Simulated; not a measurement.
# LaPd2Si2, r2SCAN: a self-consistent calculation at fixed positions

Program: an electronic-structure code (development build), plane waves with its own PAW datasets. The cell is strained, with displaced atoms. It was generated, and needn't be a real material.

## Input

Lengths are in Å, energies in eV and positions fractional. Keys for the starting density, mixing and convergence are left out.

```yaml
crystal:
  lattice:
    - [0.041167, 4.26483, 0.059726]
    - [4.286919, 0.041167, 0.035013]
    - [2.123671, 2.084131, -4.894176]
  atoms:
    - { symbol: La, position: [0.023936, 0.985741, 0.031704] }
    - { symbol: Pd, position: [0.764328, 0.253335, 0.497951] }
    - { symbol: Pd, position: [0.247361, 0.785171, 0.472228] }
    - { symbol: Si, position: [0.356759, 0.379083, 0.27269] }
    - { symbol: Si, position: [0.608977, 0.655802, 0.75346] }
kpoints:
  mp_grid: { grid: [5, 5, 4], shift: [0.0, 0.5, 0.0] }
magnetization:
  spin_polarized: false
scf:
  occupations: { method: fermi_dirac }
  lower_state_search: "off"
hamiltonian:
  pseudopotentials: { kind: paw }
  xc: r2scan
basis:
  ecutwfc: 500
```

## Result

- Free energy: -21518.4983 eV per cell, -4303.6997 eV per atom (its zero depends on the PAW datasets)
- Energy extrapolated to zero smearing: -21518.4514 eV per cell
- Valence electrons: 55
- k-points at the start of the run: 51
- Spin: not polarised

Electrons near each atom are the smooth valence density's integral over a sphere (radii in Å: La 1.40, Pd 1.40, Si 1.40). The spheres may overlap, only waves up to 11 Å⁻¹ are summed, and the values aren't ionic charges.

| Atom | Electrons |
|---|---|
| La 1 | 8.25 |
| Pd 2 | 17.63 |
| Pd 3 | 17.65 |
| Si 4 | 3.82 |
| Si 5 | 3.49 |

Long-wave Fourier components of the smooth valence density, as the integral over the cell of the density times exp(-iG·r), in electrons:

| h k l | d, Å | Re | Im |
|---|---|---|---|
| 0 0 1 | 4.940 | -23.3 | -4.28 |
| 0 1 0 | 3.955 | 6.12 | 0.48 |
| 1 0 0 | 3.954 | 4.56 | -1.25 |
| 0 1 1 | 3.909 | 2.51 | -0.08 |
| 1 0 1 | 3.875 | -0.84 | -2.28 |
| 1 1 1 | 3.051 | -17.5 | 0.28 |
| 1 -1 0 | 2.994 | -17.1 | -2.39 |
| 1 0 -1 | 2.642 | 4.67 | 0.26 |
| 1 1 0 | 2.633 | 23.5 | -3.44 |
| 0 1 -1 | 2.632 | 0.34 | 1.64 |
| 0 1 2 | 2.591 | 2.41 | -1.22 |
| 1 0 2 | 2.572 | 7.70 | -0.90 |
| 1 -1 -1 | 2.570 | 23.1 | -0.29 |
| 1 1 2 | 2.561 | 22.6 | -0.65 |

This state isn't known to be the ground state.
